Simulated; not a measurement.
# CrS2Li, PBE: a self-consistent calculation at fixed positions

Program: an electronic-structure code (development build), plane waves with its own PAW datasets. The cell matches entry 4344371 of the Crystallography Open Database, at 1.029 times its volume per atom.

## Input

Lengths are in Å, energies in eV and positions fractional. Keys for the starting density, mixing and convergence are left out.

```yaml
crystal:
  lattice:
    - [1.744429, 3.021435, 0.0]
    - [-1.744429, 3.021435, 0.0]
    - [0.0, 0.0, 6.077234]
  atoms:
    - { symbol: Cr, position: [0.0, 0.0, 0.0] }
    - { symbol: S, position: [0.3333, 0.3334, 0.2247] }
    - { symbol: S, position: [0.6667, 0.6666, 0.7753] }
    - { symbol: Li, position: [0.0, 0.0, 0.5] }
kpoints:
  mp_grid: { grid: [6, 6, 3], shift: [0.0, 0.0, 0.5] }
magnetization:
  spin_polarized: false
scf:
  occupations: { method: fermi_dirac }
  lower_state_search: "off"
hamiltonian:
  pseudopotentials: { kind: paw }
  xc: pbe
basis:
  ecutwfc: 420
```

## Result

- Free energy: -5389.5374 eV per cell, -1347.3843 eV per atom (its zero depends on the PAW datasets)
- Energy extrapolated to zero smearing: -5389.4404 eV per cell
- Valence electrons: 29
- k-points at the start of the run: 34
- Spin: not polarised

Electrons near each atom are the smooth valence density's integral over a sphere (radii in Å: Cr 1.40, S 1.32, Li 1.40). The spheres may overlap, only waves up to 11 Å⁻¹ are summed, and the values aren't ionic charges.

| Atom | Electrons |
|---|---|
| Cr 1 | 13.38 |
| S 2 | 5.40 |
| S 3 | 5.40 |
| Li 4 | 2.72 |

Long-wave Fourier components of the smooth valence density, as its integral over the cell times exp(-iG·r), in electrons:

| h k l | d, Å | Re | Im |
|---|---|---|---|
| 0 0 1 | 6.077 | 11.5 | 0.00 |
| 0 0 2 | 3.039 | 6.09 | 0.00 |
| 0 1 0 | 3.021 | 8.58 | 0.00 |
| 1 0 0 | 3.021 | 8.58 | 0.00 |
| 1 1 0 | 3.021 | 8.58 | 0.00 |
| 0 1 1 | 2.705 | 2.92 | 0.00 |
| 0 1 -1 | 2.705 | 10.3 | 0.00 |
| 1 0 1 | 2.705 | 2.92 | 0.00 |
| 1 0 -1 | 2.705 | 10.3 | 0.00 |
| 1 1 1 | 2.705 | 10.3 | 0.00 |
| 1 1 -1 | 2.705 | 2.92 | 0.00 |
| 0 1 2 | 2.143 | 9.02 | 0.00 |
| 0 1 -2 | 2.143 | 10.1 | 0.00 |
| 1 0 2 | 2.143 | 9.02 | 0.00 |

This state isn't known to be the ground state.
